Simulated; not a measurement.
# K2Se4Nb2, r2SCAN: a self-consistent calculation at fixed positions

Program: an electronic-structure code (development build), plane waves with its own PAW datasets. The cell matches entry 1538427 of the Crystallography Open Database, at 0.980 times its volume per atom.

## Input

Lengths are in Å, energies in eV and positions fractional. Keys for the starting density, mixing and convergence are left out.

```yaml
crystal:
  lattice:
    - [3.45617976, 0.0, 0.0]
    - [-1.72808988, 2.99314105, 0.0]
    - [0.0, 0.0, 16.92336294]
  atoms:
    - { symbol: K, position: [0.0, 0.0, 0.0] }
    - { symbol: K, position: [0.0, 0.0, 0.5] }
    - { symbol: Se, position: [0.3333, 0.6667, 0.152] }
    - { symbol: Se, position: [0.6666, 0.3333, 0.652] }
    - { symbol: Se, position: [0.3333, 0.6667, 0.348] }
    - { symbol: Se, position: [0.6667, 0.3334, 0.848] }
    - { symbol: Nb, position: [0.0, 0.0, 0.25] }
    - { symbol: Nb, position: [0.0, 0.0, 0.75] }
kpoints:
  mp_grid: { grid: [6, 6, 1], shift: [0.0, 0.0, 0.0] }
magnetization:
  spin_polarized: false
scf:
  occupations: { method: fermi_dirac }
  lower_state_search: "off"
hamiltonian:
  pseudopotentials: { kind: paw }
  xc: r2scan
basis:
  ecutwfc: 500
```

## Result

- Free energy: -34133.7782 eV per cell, -4266.7223 eV per atom (its zero depends on the PAW datasets)
- Energy extrapolated to zero smearing: -34133.7760 eV per cell
- Valence electrons: 108
- k-points at the start of the run: 13
- Spin: not polarised

Electrons near each atom are the smooth valence density's integral over a sphere (radii in Å: K 1.40, Se 1.40, Nb 1.40). The spheres may overlap, only waves up to 11 Å⁻¹ are summed, and the values aren't ionic charges.

| Atom | Electrons |
|---|---|
| K 1 | 7.90 |
| K 2 | 7.90 |
| Se 3 | 15.28 |
| Se 4 | 15.28 |
| Se 5 | 15.28 |
| Se 6 | 15.28 |
| Nb 7 | 11.44 |
| Nb 8 | 11.44 |

Long-wave Fourier components of the smooth valence density, as its integral over the cell times exp(-iG·r), in electrons:

| h k l | d, Å | Re | Im |
|---|---|---|---|
| 0 0 2 | 8.462 | -27.7 | 0.00 |
| 0 0 4 | 4.231 | -9.95 | 0.00 |
| 1 0 0 | 2.993 | 1.74 | 0.00 |
| 0 1 0 | 2.993 | 1.74 | 0.00 |
| 1 -1 0 | 2.993 | 1.73 | -0.01 |
| 1 0 1 | 2.947 | -30.5 | 0.00 |
| 1 0 -1 | 2.947 | 30.5 | 0.01 |
| 0 1 1 | 2.947 | 30.5 | 0.00 |
| 0 1 -1 | 2.947 | -30.5 | 0.01 |
| 1 -1 1 | 2.947 | 30.5 | 0.01 |
| 1 -1 -1 | 2.947 | -30.5 | -0.01 |
| 1 0 2 | 2.822 | 3.94 | 0.01 |
| 1 0 -2 | 2.822 | 3.95 | 0.00 |
| 0 1 2 | 2.822 | 3.94 | -0.01 |

This state isn't known to be the ground state.
